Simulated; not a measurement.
# Cs2Br2F8, PBEsol with spin-orbit coupling: a self-consistent calculation at fixed positions

Program: an electronic-structure code (development build), plane waves with its own PAW datasets. The cell is strained, with displaced atoms. It was generated, and needn't be a real material.

## Input

Lengths are in Å, energies in eV and positions fractional. Keys for the starting density, mixing and convergence are left out.

```yaml
crystal:
  lattice:
    - [0.004969, 6.755616, -0.051787]
    - [5.575582, 0.004031, 0.068357]
    - [2.71421, 3.426574, -6.079573]
  atoms:
    - { symbol: Cs, position: [0.171631, 0.151736, 0.580221] }
    - { symbol: Cs, position: [0.786559, 0.765569, 0.464817] }
    - { symbol: Br, position: [0.486693, 0.976658, 0.008431] }
    - { symbol: Br, position: [0.001345, 0.498376, 0.006541] }
    - { symbol: F, position: [0.35239, 0.895847, 0.294566] }
    - { symbol: F, position: [0.678106, 0.13662, 0.696513] }
    - { symbol: F, position: [0.327704, 0.601877, 0.763514] }
    - { symbol: F, position: [0.930633, 0.662785, 0.769463] }
    - { symbol: F, position: [0.713029, 0.37645, 0.222798] }
    - { symbol: F, position: [0.121571, 0.381731, 0.213419] }
    - { symbol: F, position: [0.753653, 0.940013, 0.040252] }
    - { symbol: F, position: [0.235622, 0.021527, 0.014187] }
kpoints:
  mp_grid: { grid: [3, 4, 3], shift: [0.0, 0.5, 0.0] }
magnetization:
  noncollinear: true
  spin_orbit: true
scf:
  occupations: { method: fermi_dirac }
hamiltonian:
  pseudopotentials: { kind: paw_fr }
  xc: pbesol
basis:
  ecutwfc: 420
```

## Result

- Free energy: -23053.8283 eV per cell, -1921.1524 eV per atom (its zero depends on the PAW datasets)
- Energy extrapolated to zero smearing: -23053.8283 eV per cell
- Valence electrons: 88
- k-points at the start of the run: 18
- Spin: spinor wavefunctions, with every site's spin moment under 0.01 μB

Electrons near each atom are the smooth valence density's integral over a sphere (radii in Å: Cs 1.40, Br 1.40, F 0.96). The spheres may overlap, only waves up to 11 Å⁻¹ are summed, and the values aren't ionic charges.

| Atom | Electrons |
|---|---|
| Cs 1 | 6.71 |
| Cs 2 | 6.70 |
| Br 3 | 7.48 |
| Br 4 | 6.57 |
| F 5 | 6.74 |
| F 6 | 6.69 |
| F 7 | 6.64 |
| F 8 | 6.65 |
| F 9 | 6.69 |
| F 10 | 6.63 |
| F 11 | 6.68 |
| F 12 | 6.78 |

Long-wave Fourier components of the smooth valence density, as the integral over the cell of the density times exp(-iG·r), in electrons:

| h k l | d, Å | Re | Im |
|---|---|---|---|
| 0 0 1 | 6.086 | 11.5 | -0.81 |
| 1 0 1 | 5.945 | -0.64 | -0.46 |
| 1 0 0 | 5.868 | 4.56 | -0.33 |
| 0 1 0 | 5.116 | 7.82 | 2.74 |
| 0 1 1 | 5.021 | -2.38 | -0.57 |
| 1 1 1 | 4.303 | -22.5 | 5.60 |
| 1 -1 0 | 4.296 | -11.6 | -0.33 |
| 1 -1 1 | 3.558 | -8.97 | 3.54 |
| 1 1 0 | 3.529 | -12.3 | -0.89 |
| 1 0 2 | 3.502 | 5.79 | -0.55 |
| 1 1 2 | 3.498 | -12.1 | -3.64 |
| 1 -1 -1 | 3.463 | -6.12 | -1.44 |
| 1 0 -1 | 3.455 | 2.78 | -2.89 |
| 2 0 1 | 3.377 | -4.67 | 4.75 |

This state isn't known to be the ground state.
